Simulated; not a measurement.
# B3La3Pt6, PBEsol: a self-consistent calculation at fixed positions

Program: an electronic-structure code (development build), plane waves with its own PAW datasets. The cell is disordered. It was generated, and needn't be a real material.

## Input

Lengths are in Å, energies in eV and positions fractional. Keys for the starting density, mixing and convergence are left out.

```yaml
crystal:
  lattice:
    - [5.738166, -0.115673, 0.190094]
    - [1.30041, 5.445745, -0.28788]
    - [0.531605, -0.499705, 6.840627]
  atoms:
    - { symbol: B, position: [0.262268, 0.598033, 0.418641] }
    - { symbol: B, position: [0.500654, 0.867862, 0.924129] }
    - { symbol: B, position: [0.51718, 0.277437, 0.890806] }
    - { symbol: La, position: [0.86966, 0.958387, 0.640226] }
    - { symbol: La, position: [0.698596, 0.547818, 0.139597] }
    - { symbol: La, position: [0.071065, 0.00212, 0.123947] }
    - { symbol: Pt, position: [0.222109, 0.21619, 0.478843] }
    - { symbol: Pt, position: [0.389773, 0.843219, 0.63023] }
    - { symbol: Pt, position: [0.549853, 0.083731, 0.194286] }
    - { symbol: Pt, position: [0.217857, 0.467944, 0.117123] }
    - { symbol: Pt, position: [0.16665, 0.534794, 0.770813] }
    - { symbol: Pt, position: [0.584275, 0.400245, 0.525477] }
kpoints:
  mp_grid: { grid: [3, 4, 3], shift: [0.5, 0.5, 0.5] }
magnetization:
  spin_polarized: false
scf:
  occupations: { method: fermi_dirac }
  lower_state_search: "off"
hamiltonian:
  pseudopotentials: { kind: paw }
  xc: pbesol
basis:
  ecutwfc: 420
```

## Result

- Free energy: -93244.9110 eV per cell, -7770.4092 eV per atom (its zero depends on the PAW datasets)
- Energy extrapolated to zero smearing: -93244.8034 eV per cell
- Valence electrons: 150
- k-points at the start of the run: 18
- Spin: not polarised

Electrons near each atom are the smooth valence density's integral over a sphere (radii in Å: B 1.15, La 1.40, Pt 1.40). The spheres may overlap, only waves up to 11 Å⁻¹ are summed, and the values aren't ionic charges.

| Atom | Electrons |
|---|---|
| B 1 | 2.89 |
| B 2 | 2.70 |
| B 3 | 2.56 |
| La 4 | 8.39 |
| La 5 | 8.46 |
| La 6 | 8.42 |
| Pt 7 | 17.40 |
| Pt 8 | 17.38 |
| Pt 9 | 17.31 |
| Pt 10 | 17.39 |
| Pt 11 | 17.25 |
| Pt 12 | 17.25 |

Long-wave Fourier components of the smooth valence density, as the integral over the cell of the density times exp(-iG·r), in electrons:

| h k l | d, Å | Re | Im |
|---|---|---|---|
| 0 0 1 | 6.778 | -15.1 | -2.33 |
| 1 0 0 | 5.561 | -21.2 | -33.0 |
| 0 1 0 | 5.433 | -10.3 | -13.6 |
| 1 0 1 | 4.621 | 20.8 | 9.90 |
| 0 1 -1 | 4.539 | 13.6 | 14.7 |
| 1 1 0 | 4.413 | -7.03 | 17.1 |
| 1 0 -1 | 4.036 | 3.51 | -2.81 |
| 0 1 1 | 3.992 | -23.9 | 2.30 |
| 1 1 1 | 3.703 | -5.03 | 26.3 |
| 1 1 -1 | 3.694 | -12.4 | 6.83 |
| 1 -1 0 | 3.512 | -5.08 | 7.94 |
| 0 0 2 | 3.389 | 2.83 | -39.4 |
| 1 -1 1 | 3.362 | -20.7 | 2.78 |
| 1 0 2 | 3.088 | -7.57 | 8.99 |

This state isn't known to be the ground state.
